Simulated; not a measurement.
# Eu2Nb2O6, PBE: a self-consistent calculation at fixed positions

Program: an electronic-structure code (development build), plane waves with its own PAW datasets. The cell matches entry 1561462 of the Crystallography Open Database, at 0.982 times its volume per atom.

## Input

Lengths are in Å, energies in eV and positions fractional. Keys for the starting density, mixing and convergence are left out.

```yaml
crystal:
  lattice:
    - [0.0, 5.653156, 0.0]
    - [5.653156, 0.0, 0.0]
    - [2.826578, 2.826578, -4.001813]
  atoms:
    - { symbol: Eu, position: [0.75, 0.25, 0.5] }
    - { symbol: Eu, position: [0.25, 0.75, 0.5] }
    - { symbol: Nb, position: [0.0, 0.0, 0.0] }
    - { symbol: Nb, position: [0.5, 0.5, 0.0] }
    - { symbol: O, position: [0.735, 0.235, 0.0] }
    - { symbol: O, position: [0.235, 0.265, 0.0] }
    - { symbol: O, position: [0.265, 0.765, 0.0] }
    - { symbol: O, position: [0.765, 0.735, 0.0] }
    - { symbol: O, position: [0.25, 0.25, 0.5] }
    - { symbol: O, position: [0.75, 0.75, 0.5] }
kpoints:
  mp_grid: { grid: [4, 4, 5], shift: [0.0, 0.0, 0.5] }
magnetization:
  spin_polarized: false
scf:
  occupations: { method: fermi_dirac }
  lower_state_search: "off"
hamiltonian:
  pseudopotentials: { kind: paw }
  xc: pbe
basis:
  ecutwfc: 420
```

## Result

- Free energy: -30041.3690 eV per cell, -3004.1369 eV per atom (its zero depends on the PAW datasets)
- Energy extrapolated to zero smearing: -30040.5674 eV per cell
- Valence electrons: 96
- k-points at the start of the run: 27
- Spin: not polarised

Electrons near each atom are the smooth valence density's integral over a sphere (radii in Å: Eu 1.40, Nb 1.40, O 0.95). The spheres may overlap, only waves up to 11 Å⁻¹ are summed, and the values aren't ionic charges.

| Atom | Electrons |
|---|---|
| Eu 1 | 14.73 |
| Eu 2 | 14.73 |
| Nb 3 | 12.20 |
| Nb 4 | 12.20 |
| O 5 | 5.77 |
| O 6 | 5.77 |
| O 7 | 5.77 |
| O 8 | 5.77 |
| O 9 | 5.77 |
| O 10 | 5.77 |

Long-wave Fourier components of the smooth valence density, as its integral over the cell times exp(-iG·r), in electrons:

| h k l | d, Å | Re | Im |
|---|---|---|---|
| 0 0 1 | 4.002 | 3.80 | 0.00 |
| 1 1 1 | 3.997 | 3.60 | 0.00 |
| 1 -1 0 | 3.997 | 3.60 | 0.00 |
| 1 1 0 | 2.828 | 22.2 | 0.00 |
| 1 1 2 | 2.828 | 22.2 | 0.00 |
| 1 -1 1 | 2.828 | 22.2 | 0.00 |
| 1 -1 -1 | 2.828 | 22.2 | 0.00 |
| 0 2 1 | 2.827 | 22.7 | 0.00 |
| 2 0 1 | 2.827 | 22.7 | 0.00 |
| 1 2 1 | 2.411 | 2.84 | 0.00 |
| 1 2 2 | 2.411 | 2.84 | 0.00 |
| 1 -2 0 | 2.411 | -2.84 | 0.00 |
| 1 -2 -1 | 2.411 | -2.84 | 0.00 |
| 2 1 1 | 2.411 | -2.84 | 0.00 |

This state isn't known to be the ground state.
